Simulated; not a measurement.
# Rb2Br6Ir, a composed functional: a self-consistent calculation at fixed positions

Program: an electronic-structure code (development build), plane waves with its own PAW datasets. The cell is a known structure type with other elements put in, at an estimated volume. It was generated, and needn't be a real material.

## Input

Lengths are in Å, energies in eV and positions fractional. Keys for the starting density, mixing and convergence are left out.

```yaml
crystal:
  lattice:
    - [0.0, 5.458168, 5.458168]
    - [5.458168, 0.0, 5.458168]
    - [5.458168, 5.458168, 0.0]
  atoms:
    - { symbol: Rb, position: [0.25, 0.25, 0.25] }
    - { symbol: Rb, position: [0.75, 0.75, 0.75] }
    - { symbol: Br, position: [0.75, 0.25, 0.25] }
    - { symbol: Br, position: [0.25, 0.75, 0.25] }
    - { symbol: Br, position: [0.25, 0.75, 0.75] }
    - { symbol: Br, position: [0.75, 0.25, 0.75] }
    - { symbol: Br, position: [0.25, 0.25, 0.75] }
    - { symbol: Br, position: [0.75, 0.75, 0.25] }
    - { symbol: Ir, position: [0.0, 0.0, 0.0] }
kpoints:
  mp_grid: { grid: [3, 3, 3], shift: [0.0, 0.0, 0.0] }
magnetization:
  spin_polarized: false
scf:
  occupations: { method: fermi_dirac }
  lower_state_search: "off"
hamiltonian:
  pseudopotentials: { kind: paw }
  xc: { exchange: r2scan, correlation: pbesol }
basis:
  ecutwfc: 500
```

## Result

- Free energy: -35334.5975 eV per cell, -3926.0664 eV per atom (its zero depends on the PAW datasets)
- Energy extrapolated to zero smearing: -35334.4765 eV per cell
- Valence electrons: 77
- k-points at the start of the run: 4
- Spin: not polarised

Electrons near each atom are the smooth valence density's integral over a sphere (radii in Å: Rb 1.40, Br 1.40, Ir 1.40). The spheres may overlap, only waves up to 11 Å⁻¹ are summed, and the values aren't ionic charges.

| Atom | Electrons |
|---|---|
| Rb 1 | 7.44 |
| Rb 2 | 7.44 |
| Br 3 | 6.01 |
| Br 4 | 6.01 |
| Br 5 | 6.01 |
| Br 6 | 6.01 |
| Br 7 | 6.01 |
| Br 8 | 6.01 |
| Ir 9 | 15.32 |

Long-wave Fourier components of the smooth valence density, as the integral over the cell of the density times exp(-iG·r), in electrons:

| h k l | d, Å | Re | Im |
|---|---|---|---|
| 0 0 1 | 6.303 | 14.8 | 0.00 |
| 0 1 0 | 6.303 | 14.8 | 0.00 |
| 1 0 0 | 6.303 | 14.8 | 0.00 |
| 1 1 1 | 6.303 | 14.8 | 0.00 |
| 0 1 1 | 5.458 | 11.4 | 0.00 |
| 1 0 1 | 5.458 | 11.4 | 0.00 |
| 1 1 0 | 5.458 | 11.4 | 0.00 |
| 0 1 -1 | 3.860 | 14.3 | 0.00 |
| 1 0 -1 | 3.860 | 14.3 | 0.00 |
| 1 1 2 | 3.860 | 14.3 | 0.00 |
| 1 2 1 | 3.860 | 14.3 | 0.00 |
| 1 -1 0 | 3.860 | 14.3 | 0.00 |
| 2 1 1 | 3.860 | 14.3 | 0.00 |
| 0 1 2 | 3.291 | 10.7 | 0.00 |

This state isn't known to be the ground state.
